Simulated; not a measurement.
# C, a composed functional: a self-consistent calculation at fixed positions

Program: an electronic-structure code (development build), plane waves with its own PAW datasets. The cell is a known structure type with other elements put in, at an estimated volume. It was generated, and needn't be a real material.

## Input

Lengths are in Å, energies in eV and positions fractional. Keys for the starting density, mixing and convergence are left out.

```yaml
crystal:
  lattice:
    - [-1.465951, 1.465951, 1.465951]
    - [1.465951, -1.465951, 1.465951]
    - [1.465951, 1.465951, -1.465951]
  atoms:
    - { symbol: C, position: [0.0, 0.0, 0.0] }
kpoints:
  mp_grid: { grid: [8, 8, 8], shift: [0.0, 0.0, 0.0] }
magnetization:
  spin_polarized: false
scf:
  occupations: { method: fermi_dirac }
  lower_state_search: "off"
hamiltonian:
  pseudopotentials: { kind: paw }
  xc: { exchange: { slater: 0.61, pbe: 0.39 }, correlation: vwn5 }
basis:
  ecutwfc: 420
```

## Result

- Free energy: -242.6637 eV per cell, -242.6637 eV per atom (its zero depends on the PAW datasets)
- Energy extrapolated to zero smearing: -242.6578 eV per cell
- Valence electrons: 4
- k-points at the start of the run: 29
- Spin: not polarised

Electrons near each atom are the smooth valence density's integral over a sphere (radii in Å: C 1.06). The spheres may overlap, only waves up to 11 Å⁻¹ are summed, and the values aren't ionic charges.

| Atom | Electrons |
|---|---|
| C 1 | 2.92 |

Long-wave Fourier components of the smooth valence density, as its integral over the cell times exp(-iG·r), in electrons:

| h k l | d, Å | Re | Im |
|---|---|---|---|
| 1 0 -1 | 2.073 | 1.10 | 0.00 |
| 1 -1 0 | 2.073 | 1.10 | 0.00 |
| 0 0 1 | 2.073 | 1.10 | 0.00 |
| 0 1 0 | 2.073 | 1.10 | 0.00 |
| 0 1 -1 | 2.073 | 1.10 | 0.00 |
| 1 0 0 | 2.073 | 1.10 | 0.00 |
| 1 1 -1 | 1.466 | 0.36 | 0.00 |
| 1 -1 1 | 1.466 | 0.36 | 0.00 |
| 1 -1 -1 | 1.466 | 0.36 | 0.00 |
| 0 1 1 | 1.197 | 0.13 | 0.00 |
| 0 1 -2 | 1.197 | 0.13 | 0.00 |
| 0 2 -1 | 1.197 | 0.13 | 0.00 |
| 1 0 1 | 1.197 | 0.13 | 0.00 |
| 1 0 -2 | 1.197 | 0.13 | 0.00 |

This state isn't known to be the ground state.
